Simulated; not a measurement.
# NdAu, PBE: a self-consistent calculation at fixed positions

Program: an electronic-structure code (development build), plane waves with its own PAW datasets. The cell is a known structure type with other elements put in, then strained and with its atoms displaced. It was generated, and needn't be a real material.

## Input

Lengths are in Å, energies in eV and positions fractional. Keys for the starting density, mixing and convergence are left out.

```yaml
crystal:
  lattice:
    - [3.619243, -0.016342, -0.010336]
    - [-0.016342, 3.652075, 0.010309]
    - [-0.010336, 0.010309, 3.670576]
  atoms:
    - { symbol: Nd, position: [0.496793, 0.493621, 0.488693] }
    - { symbol: Au, position: [0.997461, 0.001941, 0.020207] }
kpoints:
  mp_grid: { grid: [5, 5, 5], shift: [0.0, 0.0, 0.5] }
magnetization:
  spin_polarized: false
scf:
  occupations: { method: fermi_dirac }
  lower_state_search: "off"
hamiltonian:
  pseudopotentials: { kind: paw }
  xc: pbe
basis:
  ecutwfc: 420
```

## Result

- Free energy: -20480.2147 eV per cell, -10240.1074 eV per atom (its zero depends on the PAW datasets)
- Energy extrapolated to zero smearing: -20479.9120 eV per cell
- Valence electrons: 33
- k-points at the start of the run: 63
- Spin: not polarised

Electrons near each atom are the smooth valence density's integral over a sphere (radii in Å: Nd 1.40, Au 1.40). The spheres may overlap, only waves up to 11 Å⁻¹ are summed, and the values aren't ionic charges.

| Atom | Electrons |
|---|---|
| Nd 1 | 11.55 |
| Au 2 | 17.89 |

Long-wave Fourier components of the smooth valence density, as its integral over the cell times exp(-iG·r), in electrons:

| h k l | d, Å | Re | Im |
|---|---|---|---|
| 0 0 1 | 3.671 | 5.44 | -2.33 |
| 0 1 0 | 3.652 | 5.53 | -0.50 |
| 1 0 0 | 3.619 | 5.51 | 0.05 |
| 0 1 1 | 2.596 | 15.3 | -0.81 |
| 1 0 -1 | 2.584 | 15.2 | 1.17 |
| 1 -1 0 | 2.582 | 15.3 | 0.18 |
| 0 1 -1 | 2.582 | 15.3 | 0.99 |
| 1 0 1 | 2.570 | 15.2 | -0.63 |
| 1 1 0 | 2.559 | 15.1 | 0.35 |
| 1 -1 -1 | 2.120 | 3.83 | 1.52 |
| 1 -1 1 | 2.104 | 3.85 | -0.94 |
| 1 1 -1 | 2.099 | 3.81 | 1.02 |
| 1 1 1 | 2.099 | 3.84 | -1.41 |
| 0 0 2 | 1.835 | 8.22 | -1.17 |

This state isn't known to be the ground state.
